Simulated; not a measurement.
# Sb2Au2Li2, r2SCAN: a self-consistent calculation at fixed positions

Program: an electronic-structure code (development build), plane waves with its own PAW datasets. The cell is a known structure type with other elements put in, then strained and with its atoms displaced. It was generated, and needn't be a real material.

## Input

Lengths are in Å, energies in eV and positions fractional. Keys for the starting density, mixing and convergence are left out.

```yaml
crystal:
  lattice:
    - [2.133634, 3.661397, -0.003176]
    - [-2.178655, 3.68739, 0.027496]
    - [-0.055747, 0.02552, 7.939283]
  atoms:
    - { symbol: Sb, position: [0.343941, 0.264088, 0.255899] }
    - { symbol: Sb, position: [0.671921, 0.626285, 0.78124] }
    - { symbol: Au, position: [0.320389, 0.367926, 0.708332] }
    - { symbol: Au, position: [0.629107, 0.704763, 0.240086] }
    - { symbol: Li, position: [0.93793, 0.064434, 0.002966] }
    - { symbol: Li, position: [0.011615, 0.046846, 0.470397] }
kpoints:
  mp_grid: { grid: [5, 5, 3], shift: [0.5, 0.5, 0.5] }
magnetization:
  spin_polarized: false
scf:
  occupations: { method: fermi_dirac }
  lower_state_search: "off"
hamiltonian:
  pseudopotentials: { kind: paw }
  xc: r2scan
basis:
  ecutwfc: 500
```

## Result

- Free energy: -39733.9858 eV per cell, -6622.3310 eV per atom (its zero depends on the PAW datasets)
- Energy extrapolated to zero smearing: -39733.9342 eV per cell
- Valence electrons: 74
- k-points at the start of the run: 38
- Spin: not polarised

Electrons near each atom are the smooth valence density's integral over a sphere (radii in Å: Sb 1.40, Au 1.40, Li 1.40). The spheres may overlap, only waves up to 11 Å⁻¹ are summed, and the values aren't ionic charges.

| Atom | Electrons |
|---|---|
| Sb 1 | 13.84 |
| Sb 2 | 13.44 |
| Au 3 | 18.16 |
| Au 4 | 18.42 |
| Li 5 | 2.53 |
| Li 6 | 2.57 |

Long-wave Fourier components of the smooth valence density, as its integral over the cell times exp(-iG·r), in electrons:

| h k l | d, Å | Re | Im |
|---|---|---|---|
| 0 0 1 | 7.939 | -1.27 | -1.36 |
| 0 0 2 | 3.969 | -43.2 | -3.27 |
| 0 1 0 | 3.739 | -17.6 | -1.27 |
| 1 0 0 | 3.699 | -22.1 | -1.32 |
| 1 1 0 | 3.674 | -19.3 | -3.30 |
| 0 1 1 | 3.403 | 5.64 | -6.37 |
| 1 0 -1 | 3.365 | -3.99 | 2.39 |
| 0 1 -1 | 3.362 | -4.26 | 15.7 |
| 1 1 1 | 3.342 | -6.82 | 0.99 |
| 1 0 1 | 3.342 | 4.06 | 10.5 |
| 1 1 -1 | 3.326 | 8.19 | -11.2 |
| 0 1 2 | 2.743 | 14.2 | 0.44 |
| 1 0 -2 | 2.718 | 28.4 | -0.54 |
| 1 1 2 | 2.705 | 27.0 | 3.70 |

This state isn't known to be the ground state.
